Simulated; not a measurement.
# Pt2Ca6H4, LDA: a self-consistent calculation at fixed positions

Program: an electronic-structure code (development build), plane waves with its own PAW datasets. The cell is a known structure type with other elements put in, then strained and with its atoms displaced. It was generated, and needn't be a real material.

## Input

Lengths are in Å, energies in eV and positions fractional. Keys for the starting density, mixing and convergence are left out.

```yaml
crystal:
  lattice:
    - [4.367676, 5.388662, 0.136656]
    - [4.17566, -5.238947, 0.153352]
    - [-0.170747, 0.007664, -4.813048]
  atoms:
    - { symbol: Pt, position: [0.695583, 0.30942, 0.767542] }
    - { symbol: Pt, position: [0.322215, 0.70481, 0.30439] }
    - { symbol: Ca, position: [0.133094, 0.86428, 0.751882] }
    - { symbol: Ca, position: [0.862977, 0.130554, 0.22675] }
    - { symbol: Ca, position: [0.557114, 0.810301, 0.706501] }
    - { symbol: Ca, position: [0.394257, 0.132019, 0.285835] }
    - { symbol: Ca, position: [0.847137, 0.584546, 0.244376] }
    - { symbol: Ca, position: [0.1938, 0.434424, 0.785162] }
    - { symbol: H, position: [0.138793, 0.12496, 0.059526] }
    - { symbol: H, position: [0.87511, 0.843829, 0.492734] }
    - { symbol: H, position: [0.880097, 0.814899, 0.0517] }
    - { symbol: H, position: [0.153505, 0.169685, 0.530717] }
kpoints:
  mp_grid: { grid: [3, 3, 4], shift: [0.5, 0.5, 0.5] }
magnetization:
  spin_polarized: false
scf:
  occupations: { method: fermi_dirac }
  lower_state_search: "off"
hamiltonian:
  pseudopotentials: { kind: paw }
  xc: lda
basis:
  ecutwfc: 420
```

## Result

- Free energy: -35193.0099 eV per cell, -2932.7508 eV per atom (its zero depends on the PAW datasets)
- Energy extrapolated to zero smearing: -35192.9426 eV per cell
- Valence electrons: 100
- k-points at the start of the run: 18
- Spin: not polarised

Electrons near each atom are the smooth valence density's integral over a sphere (radii in Å: Pt 1.40, Ca 1.40, H 0.66). The spheres may overlap, only waves up to 11 Å⁻¹ are summed, and the values aren't ionic charges.

| Atom | Electrons |
|---|---|
| Pt 1 | 16.87 |
| Pt 2 | 17.04 |
| Ca 3 | 8.66 |
| Ca 4 | 8.58 |
| Ca 5 | 8.69 |
| Ca 6 | 8.62 |
| Ca 7 | 8.69 |
| Ca 8 | 8.55 |
| H 9 | 0.68 |
| H 10 | 0.67 |
| H 11 | 0.68 |
| H 12 | 0.67 |

Long-wave Fourier components of the smooth valence density, as its integral over the cell times exp(-iG·r), in electrons:

| h k l | d, Å | Re | Im |
|---|---|---|---|
| 1 0 0 | 6.767 | -5.53 | -2.64 |
| 0 1 0 | 6.535 | -3.11 | 3.37 |
| 1 -1 0 | 5.311 | -21.9 | -0.33 |
| 0 0 1 | 4.804 | -4.08 | 0.08 |
| 1 1 0 | 4.262 | 17.8 | -4.35 |
| 1 0 -1 | 4.017 | 14.1 | 7.03 |
| 0 1 -1 | 3.979 | -11.6 | -3.26 |
| 1 0 1 | 3.825 | -2.41 | 3.66 |
| 0 1 1 | 3.771 | 7.82 | -11.0 |
| 1 -1 1 | 3.572 | 5.65 | -2.33 |
| 1 -1 -1 | 3.554 | -1.46 | -2.41 |
| 2 0 0 | 3.384 | -19.4 | 5.72 |
| 2 -1 0 | 3.312 | 19.1 | -4.90 |
| 1 1 -1 | 3.304 | 2.59 | -1.84 |

This state isn't known to be the ground state.
